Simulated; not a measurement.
# Pd2As2MgGe, r2SCAN: a self-consistent calculation at fixed positions

Program: an electronic-structure code (development build), plane waves with its own PAW datasets. The cell is a crystal's, with a point defect. It was generated, and needn't be a real material.

## Input

Lengths are in Å, energies in eV and positions fractional. Keys for the starting density, mixing and convergence are left out.

```yaml
crystal:
  lattice:
    - [3.973002, 0.013092, 0.037566]
    - [0.013092, 4.062878, -0.030497]
    - [0.059161, -0.048028, 6.498159]
  atoms:
    - { symbol: Pd, position: [0.007735, 0.913459, 0.002569] }
    - { symbol: Pd, position: [0.58118, 0.523656, 0.990582] }
    - { symbol: As, position: [0.529369, 0.945897, 0.666386] }
    - { symbol: As, position: [0.903388, 0.566736, 0.335137] }
    - { symbol: Mg, position: [0.542315, 0.999084, 0.293615] }
    - { symbol: Ge, position: [0.989579, 0.42058, 0.739862] }
kpoints:
  mp_grid: { grid: [5, 5, 3], shift: [0.5, 0.5, 0.5] }
magnetization:
  spin_polarized: false
scf:
  occupations: { method: fermi_dirac }
  lower_state_search: "off"
hamiltonian:
  pseudopotentials: { kind: paw }
  xc: r2scan
basis:
  ecutwfc: 500
```

## Result

- Free energy: -29929.0697 eV per cell, -4988.1783 eV per atom (its zero depends on the PAW datasets)
- Energy extrapolated to zero smearing: -29929.0301 eV per cell
- Valence electrons: 90
- k-points at the start of the run: 38
- Spin: not polarised

Electrons near each atom are the smooth valence density's integral over a sphere (radii in Å: Pd 1.40, As 1.40, Mg 1.40, Ge 1.40). The spheres may overlap, only waves up to 11 Å⁻¹ are summed, and the values aren't ionic charges.

| Atom | Electrons |
|---|---|
| Pd 1 | 17.56 |
| Pd 2 | 17.62 |
| As 3 | 13.99 |
| As 4 | 14.17 |
| Mg 5 | 9.31 |
| Ge 6 | 13.00 |

Long-wave Fourier components of the smooth valence density, as its integral over the cell times exp(-iG·r), in electrons:

| h k l | d, Å | Re | Im |
|---|---|---|---|
| 0 0 1 | 6.497 | 15.5 | 4.68 |
| 0 1 0 | 4.062 | -3.34 | 12.9 |
| 1 0 0 | 3.972 | 3.28 | 17.8 |
| 0 1 -1 | 3.468 | -8.94 | 4.53 |
| 0 1 1 | 3.421 | 2.53 | 5.00 |
| 1 0 1 | 3.418 | 8.26 | 0.32 |
| 1 0 -1 | 3.361 | -0.78 | 1.44 |
| 0 0 2 | 3.248 | -1.81 | 3.74 |
| 1 1 0 | 2.850 | -15.0 | -8.05 |
| 1 -1 0 | 2.831 | -8.77 | -7.74 |
| 1 -1 1 | 2.618 | 14.4 | -12.8 |
| 1 1 1 | 2.612 | 35.1 | -1.03 |
| 1 1 -1 | 2.607 | 21.9 | 1.01 |
| 1 -1 -1 | 2.573 | 38.7 | -4.24 |

This state isn't known to be the ground state.
